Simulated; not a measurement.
# S2NaWCs2, r2SCAN: a self-consistent calculation at fixed positions

Program: an electronic-structure code (development build), plane waves with its own PAW datasets. The cell is a crystal's, with a point defect. It was generated, and needn't be a real material.

## Input

Lengths are in Å, energies in eV and positions fractional. Keys for the starting density, mixing and convergence are left out.

```yaml
crystal:
  lattice:
    - [4.759957, -0.041599, -0.062016]
    - [-0.041599, 4.840064, -0.027846]
    - [-0.101058, -0.045376, 7.903304]
  atoms:
    - { symbol: S, position: [0.259272, 0.270902, 0.218536] }
    - { symbol: S, position: [0.789765, 0.750366, 0.7849] }
    - { symbol: Na, position: [0.767358, 0.234995, 0.011641] }
    - { symbol: W, position: [0.242825, 0.741113, 0.000188] }
    - { symbol: Cs, position: [0.237024, 0.273493, 0.650939] }
    - { symbol: Cs, position: [0.729945, 0.746003, 0.336387] }
kpoints:
  mp_grid: { grid: [4, 4, 3], shift: [0.0, 0.5, 0.0] }
magnetization:
  spin_polarized: false
scf:
  occupations: { method: fermi_dirac }
  lower_state_search: "off"
hamiltonian:
  pseudopotentials: { kind: paw }
  xc: r2scan
basis:
  ecutwfc: 500
```

## Result

- Free energy: -25068.4638 eV per cell, -4178.0773 eV per atom (its zero depends on the PAW datasets)
- Energy extrapolated to zero smearing: -25068.3731 eV per cell
- Valence electrons: 53
- k-points at the start of the run: 24
- Spin: not polarised

Electrons near each atom are the smooth valence density's integral over a sphere (radii in Å: S 1.32, Na 1.40, W 1.40, Cs 1.40). The spheres may overlap, only waves up to 11 Å⁻¹ are summed, and the values aren't ionic charges.

| Atom | Electrons |
|---|---|
| S 1 | 5.21 |
| S 2 | 5.20 |
| Na 3 | 8.30 |
| W 4 | 12.01 |
| Cs 5 | 6.70 |
| Cs 6 | 6.71 |

Long-wave Fourier components of the smooth valence density, as its integral over the cell times exp(-iG·r), in electrons:

| h k l | d, Å | Re | Im |
|---|---|---|---|
| 0 0 1 | 7.901 | 15.2 | -0.99 |
| 0 1 0 | 4.839 | -1.43 | 3.05 |
| 1 0 0 | 4.758 | 1.94 | -3.09 |
| 0 1 -1 | 4.149 | 0.93 | 2.75 |
| 1 0 -1 | 4.124 | 0.76 | -3.87 |
| 0 1 1 | 4.105 | 0.11 | 2.66 |
| 1 0 1 | 4.030 | 2.18 | 0.04 |
| 0 0 2 | 3.950 | 5.93 | -1.23 |
| 1 -1 0 | 3.423 | -1.42 | 2.15 |
| 1 1 0 | 3.364 | 1.70 | 1.89 |
| 1 -1 -1 | 3.153 | -17.5 | 0.52 |
| 1 -1 1 | 3.129 | -16.1 | 0.93 |
| 1 1 -1 | 3.125 | 17.6 | 1.43 |
| 1 0 -2 | 3.079 | 7.67 | -0.75 |

This state isn't known to be the ground state.
